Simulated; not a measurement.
# Er2Cl2O4H4, PBE: a self-consistent calculation at fixed positions

Program: an electronic-structure code (development build), plane waves with its own PAW datasets. The cell is strained, with displaced atoms. It was generated, and needn't be a real material.

## Input

Lengths are in Å, energies in eV and positions fractional. Keys for the starting density, mixing and convergence are left out.

```yaml
crystal:
  lattice:
    - [6.276063, -0.097271, 0.056536]
    - [-0.056259, 3.628876, 0.012033]
    - [-1.808899, 0.050119, 6.642421]
  atoms:
    - { symbol: Er, position: [0.277138, 0.255077, 0.107262] }
    - { symbol: Er, position: [0.721268, 0.741067, 0.887732] }
    - { symbol: Cl, position: [0.239067, 0.754506, 0.424552] }
    - { symbol: Cl, position: [0.766842, 0.272552, 0.570154] }
    - { symbol: O, position: [0.102867, 0.73358, 0.909548] }
    - { symbol: O, position: [0.899755, 0.253867, 0.087228] }
    - { symbol: H, position: [0.125844, 0.748897, 0.776305] }
    - { symbol: H, position: [0.865423, 0.228311, 0.238396] }
    - { symbol: O, position: [0.56814, 0.750072, 0.17359] }
    - { symbol: O, position: [0.439254, 0.259436, 0.838075] }
    - { symbol: H, position: [0.665831, 0.739439, 0.297286] }
    - { symbol: H, position: [0.334798, 0.234871, 0.702326] }
kpoints:
  mp_grid: { grid: [3, 5, 3], shift: [0.5, 0.0, 0.0] }
magnetization:
  spin_polarized: false
scf:
  occupations: { method: fermi_dirac }
  lower_state_search: "off"
hamiltonian:
  pseudopotentials: { kind: paw }
  xc: pbe
basis:
  ecutwfc: 420
```

## Result

- Free energy: -28675.8330 eV per cell, -2389.6527 eV per atom (its zero depends on the PAW datasets)
- Energy extrapolated to zero smearing: -28675.1864 eV per cell
- Valence electrons: 86
- k-points at the start of the run: 23
- Spin: not polarised

Electrons near each atom are the smooth valence density's integral over a sphere (radii in Å: Er 1.40, Cl 1.28, O 0.95, H 0.66). The spheres may overlap, only waves up to 11 Å⁻¹ are summed, and the values aren't ionic charges.

| Atom | Electrons |
|---|---|
| Er 1 | 19.86 |
| Er 2 | 19.84 |
| Cl 3 | 6.20 |
| Cl 4 | 6.21 |
| O 5 | 5.87 |
| O 6 | 5.74 |
| H 7 | 1.06 |
| H 8 | 0.73 |
| O 9 | 5.87 |
| O 10 | 5.81 |
| H 11 | 1.20 |
| H 12 | 0.97 |

Long-wave Fourier components of the smooth valence density, as the integral over the cell of the density times exp(-iG·r), in electrons:

| h k l | d, Å | Re | Im |
|---|---|---|---|
| 0 0 1 | 6.658 | 34.4 | 0.16 |
| 1 0 0 | 6.069 | -6.73 | 0.15 |
| 1 0 -1 | 5.189 | 15.5 | -0.61 |
| 1 0 1 | 4.007 | -19.2 | -0.43 |
| 0 1 0 | 3.627 | -2.76 | 0.06 |
| 0 0 2 | 3.329 | 8.16 | 0.91 |
| 1 0 -2 | 3.292 | 22.1 | -0.48 |
| 0 1 1 | 3.195 | -13.7 | -1.56 |
| 0 1 -1 | 3.176 | 11.2 | 0.40 |
| 1 -1 0 | 3.153 | 20.1 | -0.46 |
| 1 1 0 | 3.076 | -19.9 | -0.88 |
| 2 0 -1 | 3.071 | -14.2 | -0.36 |
| 2 0 0 | 3.034 | -26.0 | -0.40 |
| 1 -1 -1 | 3.015 | 15.6 | 0.11 |

This state isn't known to be the ground state. Spin polarisation was switched off, and a magnetic state may lie much lower.
